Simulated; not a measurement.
# O3PbTi, a composed functional: a self-consistent calculation at fixed positions

Program: an electronic-structure code (development build), plane waves with its own PAW datasets. The cell is strained, with displaced atoms. It was generated, and needn't be a real material.

## Input

Lengths are in Å, energies in eV and positions fractional. Keys for the starting density, mixing and convergence are left out.

```yaml
crystal:
  lattice:
    - [4.02136351, 0.00937725, -0.00299334]
    - [0.00937725, 3.98521418, -0.00185247]
    - [-0.00317038, -0.00196204, 4.15557229]
  atoms:
    - { symbol: O, position: [0.49833754, 0.00638527, 0.61263893] }
    - { symbol: O, position: [0.00445281, 0.49917628, 0.61231332] }
    - { symbol: O, position: [0.49323607, 0.49633563, 0.1456282] }
    - { symbol: Pb, position: [0.00355469, 0.99583099, 0.00168869] }
    - { symbol: Ti, position: [0.49056992, 0.50780521, 0.52523072] }
kpoints:
  mp_grid: { grid: [5, 5, 4], shift: [0.5, 0.5, 0.0] }
magnetization:
  spin_polarized: true
scf:
  occupations: { method: gaussian, width: 0.0205 }
hamiltonian:
  pseudopotentials: { kind: paw }
  xc: { exchange: r2scan, correlation: pbe }
basis:
  ecutwfc: 500
```

## Result

- Free energy: -16133.4864 eV per cell, -3226.6973 eV per atom (its zero depends on the PAW datasets)
- Energy extrapolated to zero smearing: -16133.4864 eV per cell
- Valence electrons: 44
- k-points at the start of the run: 51
- Spin: collinear, with every site's spin moment under 0.01 μB

Electrons near each atom are the smooth valence density's integral over a sphere (radii in Å: O 0.95, Pb 1.40, Ti 1.40). The spheres may overlap, only waves up to 11 Å⁻¹ are summed, and the values aren't ionic charges.

| Atom | Electrons |
|---|---|
| O 1 | 5.72 |
| O 2 | 5.72 |
| O 3 | 5.90 |
| Pb 4 | 11.75 |
| Ti 5 | 12.48 |

Long-wave Fourier components of the smooth valence density, as the integral over the cell of the density times exp(-iG·r), in electrons:

| h k l | d, Å | Re | Im |
|---|---|---|---|
| 0 0 1 | 4.156 | -3.90 | 3.92 |
| 1 0 0 | 4.021 | -4.33 | -1.15 |
| 0 1 0 | 3.985 | -4.33 | 0.31 |
| 1 0 -1 | 2.892 | 11.3 | -2.04 |
| 1 0 1 | 2.888 | 11.4 | 2.57 |
| 0 1 -1 | 2.878 | 11.3 | -2.37 |
| 0 1 1 | 2.875 | 11.3 | 2.25 |
| 1 1 0 | 2.837 | 9.47 | 0.63 |
| 1 -1 0 | 2.824 | 9.39 | 0.42 |
| 1 1 -1 | 2.345 | 7.70 | 6.94 |
| 1 1 1 | 2.341 | 7.78 | -7.00 |
| 1 -1 -1 | 2.336 | 7.74 | 6.16 |
| 1 -1 1 | 2.335 | 7.72 | -7.75 |
| 0 0 2 | 2.078 | 9.45 | -11.1 |

This state isn't known to be the ground state.
